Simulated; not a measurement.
# Zr2Br2, PBE: a self-consistent calculation at fixed positions

Program: an electronic-structure code (development build), plane waves with its own PAW datasets. The cell matches entry 4343762 of the Crystallography Open Database, at 0.990 times its volume per atom.

## Input

Lengths are in Å, energies in eV and positions fractional. Keys for the starting density, mixing and convergence are left out.

```yaml
crystal:
  lattice:
    - [3.491896, 0.0, 0.0]
    - [-1.745948, 3.024077, 0.0]
    - [-1.745948, 1.008026, 9.327073]
  atoms:
    - { symbol: Zr, position: [0.2092, 0.7908, 0.6276] }
    - { symbol: Zr, position: [0.7908, 0.2092, 0.3724] }
    - { symbol: Br, position: [0.3917, 0.6083, 0.1751] }
    - { symbol: Br, position: [0.6083, 0.3917, 0.8249] }
kpoints:
  mp_grid: { grid: [6, 6, 2], shift: [0.5, 0.5, 0.5] }
magnetization:
  spin_polarized: false
scf:
  occupations: { method: fermi_dirac }
  lower_state_search: "off"
hamiltonian:
  pseudopotentials: { kind: paw }
  xc: pbe
basis:
  ecutwfc: 420
```

## Result

- Free energy: -13938.0209 eV per cell, -3484.5052 eV per atom (its zero depends on the PAW datasets)
- Energy extrapolated to zero smearing: -13938.0033 eV per cell
- Valence electrons: 38
- k-points at the start of the run: 21
- Spin: not polarised

Electrons near each atom are the smooth valence density's integral over a sphere (radii in Å: Zr 1.40, Br 1.40). The spheres may overlap, only waves up to 11 Å⁻¹ are summed, and the values aren't ionic charges.

| Atom | Electrons |
|---|---|
| Zr 1 | 9.99 |
| Zr 2 | 9.99 |
| Br 3 | 6.20 |
| Br 4 | 6.20 |

Long-wave Fourier components of the smooth valence density, as its integral over the cell times exp(-iG·r), in electrons:

| h k l | d, Å | Re | Im |
|---|---|---|---|
| 0 0 1 | 9.327 | -9.58 | 0.00 |
| 0 0 2 | 4.663 | -6.01 | 0.00 |
| 0 0 3 | 3.109 | 2.98 | 0.00 |
| 0 1 0 | 3.007 | -1.40 | 0.00 |
| 1 0 0 | 3.007 | -1.40 | 0.00 |
| 1 -1 -1 | 3.007 | -1.40 | 0.00 |
| 0 1 1 | 2.956 | -8.89 | 0.00 |
| 1 0 -1 | 2.956 | -8.89 | 0.00 |
| 1 -1 0 | 2.956 | -8.89 | 0.00 |
| 0 1 -1 | 2.776 | 1.00 | 0.00 |
| 1 0 1 | 2.776 | 1.00 | 0.00 |
| 1 -1 -2 | 2.776 | 1.00 | 0.00 |
| 1 0 -2 | 2.660 | 13.9 | 0.00 |
| 1 -1 1 | 2.660 | 13.9 | 0.00 |

This state isn't known to be the ground state.
